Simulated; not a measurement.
# NiCr2Se4, PBE with spin-orbit coupling: a self-consistent calculation at fixed positions

Program: an electronic-structure code (development build), plane waves with its own PAW datasets. The cell is a known structure type with other elements put in, at an estimated volume. It was generated, and needn't be a real material.

## Input

Lengths are in Å, energies in eV and positions fractional. Keys for the starting density, mixing and convergence are left out.

```yaml
crystal:
  lattice:
    - [0.0, 3.54435, 0.0]
    - [6.155977, 0.0, 0.0]
    - [-2.972207, 1.772175, -5.771549]
  atoms:
    - { symbol: Ni, position: [0.5, 0.5, 0.0] }
    - { symbol: Cr, position: [0.242, 0.7673, 0.516] }
    - { symbol: Cr, position: [0.758, 0.2327, 0.484] }
    - { symbol: Se, position: [0.87, 0.478, 0.26] }
    - { symbol: Se, position: [0.13, 0.522, 0.74] }
    - { symbol: Se, position: [0.381, 0.942, 0.238] }
    - { symbol: Se, position: [0.619, 0.058, 0.762] }
kpoints:
  mp_grid: { grid: [5, 4, 3], shift: [0.5, 0.0, 0.5] }
magnetization:
  noncollinear: true
  spin_orbit: true
scf:
  occupations: { method: fermi_dirac }
hamiltonian:
  pseudopotentials: { kind: paw_fr }
  xc: pbe
basis:
  ecutwfc: 420
```

## Result

- Free energy: -34474.0663 eV per cell, -4924.8666 eV per atom (its zero depends on the PAW datasets)
- Energy extrapolated to zero smearing: -34473.8723 eV per cell
- Valence electrons: 110
- k-points at the start of the run: 31
- Spin: spinor wavefunctions, with every site's spin moment under 0.01 μB

Electrons near each atom are the smooth valence density's integral over a sphere (radii in Å: Ni 1.38, Cr 1.40, Se 1.40). The spheres may overlap, only waves up to 11 Å⁻¹ are summed, and the values aren't ionic charges.

| Atom | Electrons |
|---|---|
| Ni 1 | 17.72 |
| Cr 2 | 13.42 |
| Cr 3 | 13.42 |
| Se 4 | 15.16 |
| Se 5 | 15.16 |
| Se 6 | 15.11 |
| Se 7 | 15.11 |

Long-wave Fourier components of the smooth valence density, as its integral over the cell times exp(-iG·r), in electrons:

| h k l | d, Å | Re | Im |
|---|---|---|---|
| 0 0 1 | 5.771 | -7.66 | 0.00 |
| 0 1 0 | 5.473 | -15.2 | 0.00 |
| 0 1 -1 | 5.390 | -18.9 | 0.00 |
| 1 0 0 | 3.388 | -14.4 | 0.00 |
| 1 0 1 | 3.388 | -14.4 | 0.00 |
| 0 1 1 | 3.290 | -10.2 | 0.00 |
| 0 1 -2 | 3.236 | -16.1 | 0.00 |
| 0 2 -1 | 3.078 | 11.9 | 0.00 |
| 1 1 0 | 3.071 | 10.2 | 0.00 |
| 1 -1 1 | 3.071 | 10.2 | 0.00 |
| 0 0 2 | 2.886 | -10.7 | 0.00 |
| 0 2 0 | 2.736 | 30.7 | 0.00 |
| 1 1 1 | 2.722 | -38.9 | 0.00 |
| 1 -1 0 | 2.722 | -38.9 | 0.00 |

A later search on this cell and these settings reached a state 225 meV per atom lower, so the state above isn't the ground state.
